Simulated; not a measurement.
# Mg, PBE: a self-consistent calculation at fixed positions

Program: an electronic-structure code (development build), plane waves with its own PAW datasets. The cell is a known structure type with other elements put in, at an estimated volume. It was generated, and needn't be a real material.

## Input

Lengths are in Å, energies in eV and positions fractional. Keys for the starting density, mixing and convergence are left out.

```yaml
crystal:
  lattice:
    - [-1.702876, 1.702876, 1.402063]
    - [1.702876, -1.702876, 1.402063]
    - [1.702876, 1.702876, -1.402063]
  atoms:
    - { symbol: Mg, position: [0.0, 0.0, 0.0] }
kpoints:
  mp_grid: { grid: [8, 8, 7], shift: [0.5, 0.5, 0.0] }
magnetization:
  spin_polarized: false
scf:
  occupations: { method: fermi_dirac, width: 0.0108 }
  lower_state_search: "off"
hamiltonian:
  pseudopotentials: { kind: paw }
  xc: pbe
basis:
  ecutwfc: 420
```

## Result

- Free energy: -1923.3591 eV per cell, -1923.3591 eV per atom (its zero depends on the PAW datasets)
- Energy extrapolated to zero smearing: -1923.3590 eV per cell
- Valence electrons: 10
- k-points at the start of the run: 128
- Spin: not polarised

Electrons near each atom are the smooth valence density's integral over a sphere (radii in Å: Mg 1.40). The spheres may overlap, only waves up to 11 Å⁻¹ are summed, and the values aren't ionic charges.

| Atom | Electrons |
|---|---|
| Mg 1 | 9.26 |

Long-wave Fourier components of the smooth valence density, as its integral over the cell times exp(-iG·r), in electrons:

| h k l | d, Å | Re | Im |
|---|---|---|---|
| 0 0 1 | 2.408 | 6.36 | 0.00 |
| 1 -1 0 | 2.408 | 6.36 | 0.00 |
| 1 0 0 | 2.165 | 5.99 | 0.00 |
| 0 1 0 | 2.165 | 5.99 | 0.00 |
| 0 1 -1 | 2.165 | 6.00 | 0.00 |
| 1 0 -1 | 2.165 | 6.00 | 0.00 |
| 1 -1 1 | 1.703 | 5.15 | 0.00 |
| 1 -1 -1 | 1.703 | 5.15 | 0.00 |
| 1 1 -1 | 1.402 | 4.26 | 0.00 |
| 0 1 1 | 1.338 | 4.02 | 0.00 |
| 0 1 -2 | 1.338 | 4.02 | 0.00 |
| 1 0 1 | 1.338 | 4.02 | 0.00 |
| 1 0 -2 | 1.338 | 4.02 | 0.00 |
| 2 -1 0 | 1.338 | 4.02 | 0.00 |

This state isn't known to be the ground state.
